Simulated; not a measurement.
# Ni5C2, PBE: a self-consistent calculation at fixed positions

Program: an electronic-structure code (development build), plane waves with its own PAW datasets. The cell is a crystal's, with a point defect. It was generated, and needn't be a real material.

## Input

Lengths are in Å, energies in eV and positions fractional. Keys for the starting density, mixing and convergence are left out.

```yaml
crystal:
  lattice:
    - [4.440517, -0.081586, -0.061408]
    - [-2.290914, 3.944115, -0.003772]
    - [-2.301897, 1.304244, 4.155831]
  atoms:
    - { symbol: Ni, position: [0.628347, 0.770776, 0.750525] }
    - { symbol: Ni, position: [0.204843, 0.050717, 0.736428] }
    - { symbol: Ni, position: [0.883359, 0.380034, 0.768705] }
    - { symbol: Ni, position: [0.424375, 0.238947, 0.272642] }
    - { symbol: Ni, position: [0.112573, 0.618306, 0.248854] }
    - { symbol: C, position: [0.998142, 0.001582, 0.98304] }
    - { symbol: C, position: [0.495224, 0.483419, 0.497602] }
kpoints:
  mp_grid: { grid: [5, 5, 4], shift: [0.5, 0.5, 0.0] }
magnetization:
  spin_polarized: false
scf:
  occupations: { method: fermi_dirac }
  lower_state_search: "off"
hamiltonian:
  pseudopotentials: { kind: paw }
  xc: pbe
basis:
  ecutwfc: 420
```

## Result

- Free energy: -29697.1017 eV per cell, -4242.4431 eV per atom (its zero depends on the PAW datasets)
- Energy extrapolated to zero smearing: -29697.0395 eV per cell
- Valence electrons: 98
- k-points at the start of the run: 51
- Spin: not polarised

Electrons near each atom are the smooth valence density's integral over a sphere (radii in Å: Ni 1.38, C 1.06). The spheres may overlap, only waves up to 11 Å⁻¹ are summed, and the values aren't ionic charges.

| Atom | Electrons |
|---|---|
| Ni 1 | 18.89 |
| Ni 2 | 18.56 |
| Ni 3 | 18.78 |
| Ni 4 | 18.51 |
| Ni 5 | 18.60 |
| C 6 | 4.79 |
| C 7 | 4.43 |

Long-wave Fourier components of the smooth valence density, as its integral over the cell times exp(-iG·r), in electrons:

| h k l | d, Å | Re | Im |
|---|---|---|---|
| 0 0 1 | 4.135 | -1.53 | 15.6 |
| 1 -1 -1 | 3.754 | 10.4 | -8.90 |
| 0 1 0 | 3.741 | -4.62 | -5.14 |
| 1 0 0 | 3.598 | 2.99 | -9.91 |
| 1 -1 0 | 3.290 | -0.73 | -13.9 |
| 1 0 -1 | 3.288 | 29.5 | -3.38 |
| 0 1 1 | 3.275 | -1.87 | 16.3 |
| 1 -1 -2 | 2.451 | 7.04 | 13.1 |
| 0 1 -1 | 2.450 | 5.05 | -11.3 |
| 1 0 1 | 2.364 | -12.6 | 8.23 |
| 1 -2 -1 | 2.281 | -31.0 | -9.55 |
| 2 -1 -1 | 2.219 | -27.5 | 8.06 |
| 1 1 0 | 2.208 | -14.6 | -8.10 |
| 1 0 -2 | 2.109 | -0.17 | 8.49 |

This state isn't known to be the ground state.
